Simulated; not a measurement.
# In2Se4Ag2, r2SCAN: a self-consistent calculation at fixed positions

Program: an electronic-structure code (development build), plane waves with its own PAW datasets. The cell is a known structure type with other elements put in, then strained and with its atoms displaced. It was generated, and needn't be a real material.

## Input

Lengths are in Å, energies in eV and positions fractional. Keys for the starting density, mixing and convergence are left out.

```yaml
crystal:
  lattice:
    - [-0.096062, 6.317359, -0.247488]
    - [6.280756, -0.096062, -0.098418]
    - [3.188472, 3.352371, -6.301537]
  atoms:
    - { symbol: In, position: [0.477813, 0.467364, 0.011778] }
    - { symbol: In, position: [0.217237, 0.709574, 0.518664] }
    - { symbol: Se, position: [0.389309, 0.420546, 0.717019] }
    - { symbol: Se, position: [0.6036, 0.155176, 0.266337] }
    - { symbol: Se, position: [0.826918, 0.87067, 0.749672] }
    - { symbol: Se, position: [0.135776, 0.56532, 0.269207] }
    - { symbol: Ag, position: [0.021339, 0.986458, 0.995069] }
    - { symbol: Ag, position: [0.778512, 0.285449, 0.511956] }
kpoints:
  mp_grid: { grid: [4, 3, 3], shift: [0.0, 0.0, 0.0] }
magnetization:
  spin_polarized: false
scf:
  occupations: { method: fermi_dirac, width: 0.0641 }
  lower_state_search: "off"
hamiltonian:
  pseudopotentials: { kind: paw }
  xc: r2scan
basis:
  ecutwfc: 500
```

## Result

- Free energy: -48346.4078 eV per cell, -6043.3010 eV per atom (its zero depends on the PAW datasets)
- Energy extrapolated to zero smearing: -48346.4067 eV per cell
- Valence electrons: 128
- k-points at the start of the run: 19
- Spin: not polarised

Electrons near each atom are the smooth valence density's integral over a sphere (radii in Å: In 1.40, Se 1.40, Ag 1.40). The spheres may overlap, only waves up to 11 Å⁻¹ are summed, and the values aren't ionic charges.

| Atom | Electrons |
|---|---|
| In 1 | 11.46 |
| In 2 | 11.31 |
| Se 3 | 15.08 |
| Se 4 | 14.92 |
| Se 5 | 14.99 |
| Se 6 | 15.31 |
| Ag 7 | 17.81 |
| Ag 8 | 18.24 |

Long-wave Fourier components of the smooth valence density, as the integral over the cell of the density times exp(-iG·r), in electrons:

| h k l | d, Å | Re | Im |
|---|---|---|---|
| 0 0 1 | 6.112 | -6.11 | 2.10 |
| 1 0 1 | 5.790 | -2.66 | -7.73 |
| 0 1 1 | 5.660 | 5.86 | 10.4 |
| 0 1 0 | 5.509 | -7.81 | -9.22 |
| 1 0 0 | 5.428 | 4.83 | 3.67 |
| 1 -1 0 | 4.520 | 0.95 | 3.42 |
| 1 1 1 | 4.376 | 2.57 | 4.45 |
| 1 1 2 | 3.697 | 45.8 | -51.7 |
| 1 -1 1 | 3.693 | 41.3 | 39.7 |
| 1 -1 -1 | 3.578 | 49.0 | -47.4 |
| 1 0 2 | 3.552 | 12.1 | 5.65 |
| 0 1 2 | 3.470 | 4.26 | 1.46 |
| 1 1 0 | 3.433 | 39.3 | 45.6 |
| 0 1 -1 | 3.367 | 21.5 | 3.79 |

This state isn't known to be the ground state.
